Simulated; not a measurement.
# I2N2Hf2, a composed functional: a self-consistent calculation at fixed positions

Program: an electronic-structure code (development build), plane waves with its own PAW datasets. The cell is a known structure type with other elements put in, at an estimated volume. It was generated, and needn't be a real material.

## Input

Lengths are in Å, energies in eV and positions fractional. Keys for the starting density, mixing and convergence are left out.

```yaml
crystal:
  lattice:
    - [4.445742, 0.0, 0.0]
    - [0.0, 3.845704, 0.0]
    - [0.0, 0.0, 9.335356]
  atoms:
    - { symbol: I, position: [0.25, 0.25, 0.3393] }
    - { symbol: I, position: [0.75, 0.75, 0.6607] }
    - { symbol: "N", position: [0.25, 0.25, 0.959] }
    - { symbol: "N", position: [0.75, 0.75, 0.041] }
    - { symbol: Hf, position: [0.25, 0.75, 0.1] }
    - { symbol: Hf, position: [0.75, 0.25, 0.9] }
kpoints:
  mp_grid: { grid: [4, 5, 2], shift: [0.5, 0.5, 0.0] }
magnetization:
  spin_polarized: false
scf:
  occupations: { method: fermi_dirac }
  lower_state_search: "off"
hamiltonian:
  pseudopotentials: { kind: paw }
  xc:
    exchange: { pbe: { weight: 1.0, kappa: 1.019, mu: 0.1957 } }
    correlation: pbe
total_charge: -1
basis:
  ecutwfc: 420
```

## Result

- Free energy: -47135.0624 eV per cell, -7855.8437 eV per atom (its zero depends on the PAW datasets)
- Energy extrapolated to zero smearing: -47134.9670 eV per cell
- Valence electrons: 97
- k-points at the start of the run: 12
- Spin: not polarised

Electrons near each atom are the smooth valence density's integral over a sphere (radii in Å: I 1.40, N 1.02, Hf 1.40). The spheres may overlap, only waves up to 11 Å⁻¹ are summed, and the values aren't ionic charges.

| Atom | Electrons |
|---|---|
| I 1 | 15.22 |
| I 2 | 15.22 |
| N 3 | 4.82 |
| N 4 | 4.82 |
| Hf 5 | 23.96 |
| Hf 6 | 23.96 |

Long-wave Fourier components of the smooth valence density, as its integral over the cell times exp(-iG·r), in electrons:

| h k l | d, Å | Re | Im |
|---|---|---|---|
| 0 0 1 | 9.335 | 32.3 | 0.00 |
| 0 0 2 | 4.668 | 9.28 | 0.00 |
| 1 0 1 | 4.014 | -42.6 | 0.00 |
| 1 0 -1 | 4.014 | 42.6 | 0.00 |
| 0 1 1 | 3.556 | 4.88 | 0.00 |
| 0 1 -1 | 3.556 | -4.88 | 0.00 |
| 1 0 2 | 3.219 | -11.5 | 0.00 |
| 1 0 -2 | 3.219 | 11.5 | 0.00 |
| 0 0 3 | 3.112 | 15.0 | 0.00 |
| 0 1 2 | 2.968 | 54.3 | 0.00 |
| 0 1 -2 | 2.968 | -54.3 | 0.00 |
| 1 1 0 | 2.909 | 7.46 | 0.00 |
| 1 -1 0 | 2.909 | -7.46 | 0.00 |
| 1 1 1 | 2.777 | 30.4 | 0.00 |

This state isn't known to be the ground state.
